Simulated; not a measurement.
# KF3V, a composed functional: a self-consistent calculation at fixed positions

Program: an electronic-structure code (development build), plane waves with its own PAW datasets. The cell is a known structure type with other elements put in, then strained and with its atoms displaced. It was generated, and needn't be a real material.

## Input

Lengths are in Å, energies in eV and positions fractional. Keys for the starting density, mixing and convergence are left out.

```yaml
crystal:
  lattice:
    - [3.990047, 0.040123, 0.038627]
    - [0.040123, 3.907144, 0.059508]
    - [0.038627, 0.059508, 4.045302]
  atoms:
    - { symbol: K, position: [0.004574, 0.988603, 0.014785] }
    - { symbol: F, position: [0.505852, 0.50906, 0.001745] }
    - { symbol: F, position: [0.018987, 0.489855, 0.502652] }
    - { symbol: F, position: [0.522664, 0.999423, 0.49313] }
    - { symbol: V, position: [0.491307, 0.493207, 0.494154], spin: 2.0 }
kpoints:
  mp_grid: { grid: [3, 3, 3], shift: [0, 0, 0] }
magnetization:
  spin_polarized: true
scf:
  occupations: { method: gaussian, width: 0.1024 }
hamiltonian:
  pseudopotentials: { kind: paw }
  xc:
    exchange: pbe
    correlation: pbe
    exx: { coeff: 0.228, omega: 0.13 }
basis:
  ecutwfc: 420
```

## Result

The hybrid ran on the mesh above. Its free energy and density were then corrected to a 5×5×5 mesh, by adding the change that a PBE run showed between the two meshes.

- Free energy: -6880.4748 eV per cell, -1376.0950 eV per atom (its zero depends on the PAW datasets)
- Valence electrons: 43
- k-points at the start of the run: 14
- Spin: collinear
- Total spin moment of the cell: about 3.0 μB

Electrons near each atom are the smooth valence density's integral over a sphere (radii in Å: K 1.40, F 0.96, V 1.40). The spheres may overlap, only waves up to 11 Å⁻¹ are summed, and the values aren't ionic charges. The spin moments are the program's own, from other spheres that don't overlap.

| Atom | Electrons | Spin moment, μB |
|---|---|---|
| K 1 | 7.86 | 0.00 |
| F 2 | 6.80 | 0.03 |
| F 3 | 6.82 | 0.04 |
| F 4 | 6.83 | 0.04 |
| V 5 | 12.92 | 2.08 |

Long-wave Fourier components of the smooth valence density, as its integral over the cell times exp(-iG·r), in electrons:

| h k l | d, Å | Re | Im |
|---|---|---|---|
| 0 0 1 | 4.043 | -9.85 | -1.18 |
| 1 0 0 | 3.989 | -9.77 | -0.35 |
| 0 1 0 | 3.905 | -9.73 | 0.01 |
| 1 0 1 | 2.867 | 7.56 | 0.63 |
| 0 1 1 | 2.852 | 7.56 | 0.92 |
| 1 1 0 | 2.819 | 7.48 | 1.54 |
| 1 0 -1 | 2.813 | 7.39 | 0.15 |
| 0 1 -1 | 2.768 | 7.27 | 1.69 |
| 1 -1 0 | 2.763 | 7.45 | 1.48 |
| 1 1 1 | 2.351 | 11.0 | -2.43 |
| 1 -1 -1 | 2.290 | 10.5 | -1.35 |
| 1 1 -1 | 2.276 | 10.5 | -1.31 |
| 1 -1 1 | 2.273 | 10.4 | -2.38 |
| 0 0 2 | 2.022 | 21.1 | 0.01 |

This state isn't known to be the ground state.
